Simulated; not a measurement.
# As4B2Rb6, r2SCAN: a self-consistent calculation at fixed positions

Program: an electronic-structure code (development build), plane waves with its own PAW datasets. The cell is strained, with displaced atoms. It was generated, and needn't be a real material.

## Input

Lengths are in Å, energies in eV and positions fractional. Keys for the starting density, mixing and convergence are left out.

```yaml
crystal:
  lattice:
    - [4.907583, 4.73219, -0.354585]
    - [4.904273, -4.728765, 0.122638]
    - [3.698008, 0.45625, -9.153433]
  atoms:
    - { symbol: As, position: [0.093783, 0.661614, 0.646323] }
    - { symbol: As, position: [0.349674, 0.911377, 0.855309] }
    - { symbol: As, position: [0.896748, 0.356841, 0.366378] }
    - { symbol: As, position: [0.670257, 0.101254, 0.138585] }
    - { symbol: B, position: [0.227375, 0.787945, 0.750816] }
    - { symbol: B, position: [0.774572, 0.204556, 0.243944] }
    - { symbol: Rb, position: [0.155847, 0.842974, 0.247886] }
    - { symbol: Rb, position: [0.835335, 0.168996, 0.759128] }
    - { symbol: Rb, position: [0.352949, 0.228144, 0.517825] }
    - { symbol: Rb, position: [0.760747, 0.645624, 0.986843] }
    - { symbol: Rb, position: [0.649565, 0.748509, 0.486903] }
    - { symbol: Rb, position: [0.233123, 0.339365, 0.018838] }
kpoints:
  mp_grid: { grid: [3, 3, 2], shift: [0.5, 0.0, 0.0] }
magnetization:
  spin_polarized: false
scf:
  occupations: { method: gaussian, width: 0.0449 }
  lower_state_search: "off"
hamiltonian:
  pseudopotentials: { kind: paw }
  xc: r2scan
basis:
  ecutwfc: 500
```

## Result

- Free energy: -39444.2383 eV per cell, -3287.0199 eV per atom (its zero depends on the PAW datasets)
- Energy extrapolated to zero smearing: -39444.2383 eV per cell
- Valence electrons: 120
- k-points at the start of the run: 10
- Spin: not polarised

Electrons near each atom are the smooth valence density's integral over a sphere (radii in Å: As 1.40, B 1.15, Rb 1.40). The spheres may overlap, only waves up to 11 Å⁻¹ are summed, and the values aren't ionic charges.

| Atom | Electrons |
|---|---|
| As 1 | 14.20 |
| As 2 | 14.26 |
| As 3 | 14.04 |
| As 4 | 14.46 |
| B 5 | 2.85 |
| B 6 | 2.96 |
| Rb 7 | 7.46 |
| Rb 8 | 7.46 |
| Rb 9 | 7.47 |
| Rb 10 | 7.47 |
| Rb 11 | 7.48 |
| Rb 12 | 7.47 |

Long-wave Fourier components of the smooth valence density, as the integral over the cell of the density times exp(-iG·r), in electrons:

| h k l | d, Å | Re | Im |
|---|---|---|---|
| 0 0 1 | 9.029 | 0.36 | 1.03 |
| 0 1 0 | 6.639 | 8.53 | -0.58 |
| 1 0 0 | 6.391 | 8.98 | 1.88 |
| 1 0 1 | 6.374 | 9.53 | -0.68 |
| 0 1 1 | 6.026 | -6.13 | -0.39 |
| 1 1 1 | 4.878 | 1.37 | -0.37 |
| 0 1 -1 | 4.858 | 35.7 | -2.29 |
| 1 -1 0 | 4.713 | -37.6 | -2.83 |
| 1 0 -1 | 4.523 | -34.1 | 1.10 |
| 0 0 2 | 4.514 | -2.31 | -0.20 |
| 1 0 2 | 4.505 | -12.6 | 0.79 |
| 1 1 0 | 4.503 | -3.52 | -1.51 |
| 1 -1 1 | 4.361 | 6.76 | 0.88 |
| 0 1 2 | 4.192 | -11.8 | -2.80 |

This state isn't known to be the ground state.
